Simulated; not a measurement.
# Sn4Ga2Nb10, a composed functional: a self-consistent calculation at fixed positions

Program: an electronic-structure code (development build), plane waves with its own PAW datasets. The cell matches entry 2020043 of the Crystallography Open Database, at 1.039 times its volume per atom.

## Input

Lengths are in Å, energies in eV and positions fractional. Keys for the starting density, mixing and convergence are left out.

```yaml
crystal:
  lattice:
    - [0.0, 0.0, 5.243505]
    - [5.360995, -5.360995, 2.621752]
    - [5.360995, 5.360995, -2.621752]
  atoms:
    - { symbol: Sn, position: [0.668, 0.5, 0.836] }
    - { symbol: Sn, position: [0.168, 0.164, 0.5] }
    - { symbol: Sn, position: [0.332, 0.5, 0.164] }
    - { symbol: Sn, position: [0.832, 0.836, 0.5] }
    - { symbol: Ga, position: [0.25, 0.0, 0.0] }
    - { symbol: Ga, position: [0.75, 0.0, 0.0] }
    - { symbol: Nb, position: [0.75, 0.5, 0.5] }
    - { symbol: Nb, position: [0.25, 0.5, 0.5] }
    - { symbol: Nb, position: [0.2204, 0.852, 0.2928] }
    - { symbol: Nb, position: [0.0724, 0.7072, 0.852] }
    - { symbol: Nb, position: [0.7796, 0.148, 0.7072] }
    - { symbol: Nb, position: [0.9276, 0.2928, 0.148] }
    - { symbol: Nb, position: [0.2796, 0.2928, 0.852] }
    - { symbol: Nb, position: [0.4276, 0.852, 0.7072] }
    - { symbol: Nb, position: [0.7204, 0.7072, 0.148] }
    - { symbol: Nb, position: [0.5724, 0.148, 0.2928] }
kpoints:
  mp_grid: { grid: [4, 3, 3], shift: [0.5, 0.5, 0.5] }
magnetization:
  spin_polarized: false
scf:
  occupations: { method: fermi_dirac }
  lower_state_search: "off"
hamiltonian:
  pseudopotentials: { kind: paw }
  xc: { exchange: rpbe, correlation: lyp }
basis:
  ecutwfc: 420
```

## Result

- Free energy: -77267.1183 eV per cell, -4829.1949 eV per atom (its zero depends on the PAW datasets)
- Energy extrapolated to zero smearing: -77266.9525 eV per cell
- Valence electrons: 212
- k-points at the start of the run: 12
- Spin: not polarised

Electrons near each atom are the smooth valence density's integral over a sphere (radii in Å: Sn 1.40, Ga 1.40, Nb 1.40). The spheres may overlap, only waves up to 11 Å⁻¹ are summed, and the values aren't ionic charges.

| Atom | Electrons |
|---|---|
| Sn 1 | 12.64 |
| Sn 2 | 12.64 |
| Sn 3 | 12.64 |
| Sn 4 | 12.64 |
| Ga 5 | 12.44 |
| Ga 6 | 12.44 |
| Nb 7 | 11.50 |
| Nb 8 | 11.50 |
| Nb 9 | 11.26 |
| Nb 10 | 11.26 |
| Nb 11 | 11.26 |
| Nb 12 | 11.26 |
| Nb 13 | 11.26 |
| Nb 14 | 11.26 |
| Nb 15 | 11.26 |
| Nb 16 | 11.26 |

Long-wave Fourier components of the smooth valence density, as its integral over the cell times exp(-iG·r), in electrons:

| h k l | d, Å | Re | Im |
|---|---|---|---|
| 0 0 1 | 7.582 | 4.19 | 0.00 |
| 0 1 0 | 7.582 | 4.19 | 0.00 |
| 0 1 -1 | 5.361 | 6.79 | 0.00 |
| 0 1 1 | 5.361 | 6.79 | 0.00 |
| 0 0 2 | 3.791 | 8.81 | 0.00 |
| 0 2 0 | 3.791 | 8.81 | 0.00 |
| 1 1 -2 | 3.538 | -8.06 | 0.00 |
| 1 2 -1 | 3.538 | 8.06 | 0.00 |
| 1 0 -2 | 3.538 | 8.05 | 0.00 |
| 1 1 1 | 3.538 | 8.06 | 0.00 |
| 1 2 0 | 3.538 | -8.05 | 0.00 |
| 1 0 1 | 3.538 | -8.05 | 0.00 |
| 1 -1 0 | 3.538 | 8.05 | 0.00 |
| 1 -1 -1 | 3.538 | -8.06 | 0.00 |

This state isn't known to be the ground state.
